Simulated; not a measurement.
# Mo2, revPBE: a self-consistent calculation at fixed positions

Program: an electronic-structure code (development build), plane waves with its own PAW datasets. The cell is a known structure type with other elements put in, then strained and with its atoms displaced. It was generated, and needn't be a real material.

## Input

Lengths are in Å, energies in eV and positions fractional. Keys for the starting density, mixing and convergence are left out.

```yaml
crystal:
  lattice:
    - [-0.043596, 3.912391, 3.863935]
    - [1.96472, -1.937518, 1.891492]
    - [2.008751, 1.937735, -1.935305]
  atoms:
    - { symbol: Mo, position: [0.00096, 0.975872, 0.927242], spin: 2, spin_axis: [-0.65642, -0.15688, 0.73791] }
    - { symbol: Mo, position: [0.507077, 0.560377, 0.45933], spin: 2, spin_axis: [0.99552, 0.03061, -0.08944] }
kpoints:
  mp_grid: { grid: [4, 6, 6], shift: [0.0, 0.5, 0.0] }
magnetization:
  noncollinear: true
  spin_orbit: false
scf:
  occupations: { method: cold, width: 0.0121 }
hamiltonian:
  pseudopotentials: { kind: paw }
  xc: revpbe
basis:
  ecutwfc: 420
```

## Result

- Free energy: -9916.1475 eV per cell, -4958.0737 eV per atom (its zero depends on the PAW datasets)
- Energy extrapolated to zero smearing: -9916.1474 eV per cell
- Valence electrons: 28
- k-points at the start of the run: 72
- Spin: spinor wavefunctions, with every site's spin moment under 0.01 μB

Electrons near each atom are the smooth valence density's integral over a sphere (radii in Å: Mo 1.40). The spheres may overlap, only waves up to 11 Å⁻¹ are summed, and the values aren't ionic charges.

| Atom | Electrons |
|---|---|
| Mo 1 | 11.92 |
| Mo 2 | 11.92 |

Long-wave Fourier components of the smooth valence density, as its integral over the cell times exp(-iG·r), in electrons:

| h k l | d, Å | Re | Im |
|---|---|---|---|
| 1 0 0 | 5.498 | 0.01 | 0.45 |
| 0 0 1 | 3.234 | -0.59 | 1.59 |
| 0 1 0 | 3.185 | 0.48 | 4.24 |
| 1 0 -1 | 2.794 | 12.9 | -5.19 |
| 1 0 1 | 2.781 | 13.0 | 4.48 |
| 1 -1 0 | 2.780 | 13.4 | 1.19 |
| 2 0 0 | 2.749 | 13.7 | -0.69 |
| 1 1 0 | 2.732 | 12.9 | -1.81 |
| 0 1 -1 | 2.723 | 11.9 | -6.06 |
| 1 -1 1 | 2.452 | 0.73 | -1.54 |
| 1 1 -1 | 2.428 | 1.02 | 1.89 |
| 2 -1 0 | 2.102 | 0.13 | -2.10 |
| 2 0 -1 | 2.100 | -0.22 | -0.50 |
| 2 0 1 | 2.089 | -0.38 | 1.20 |

This state isn't known to be the ground state.
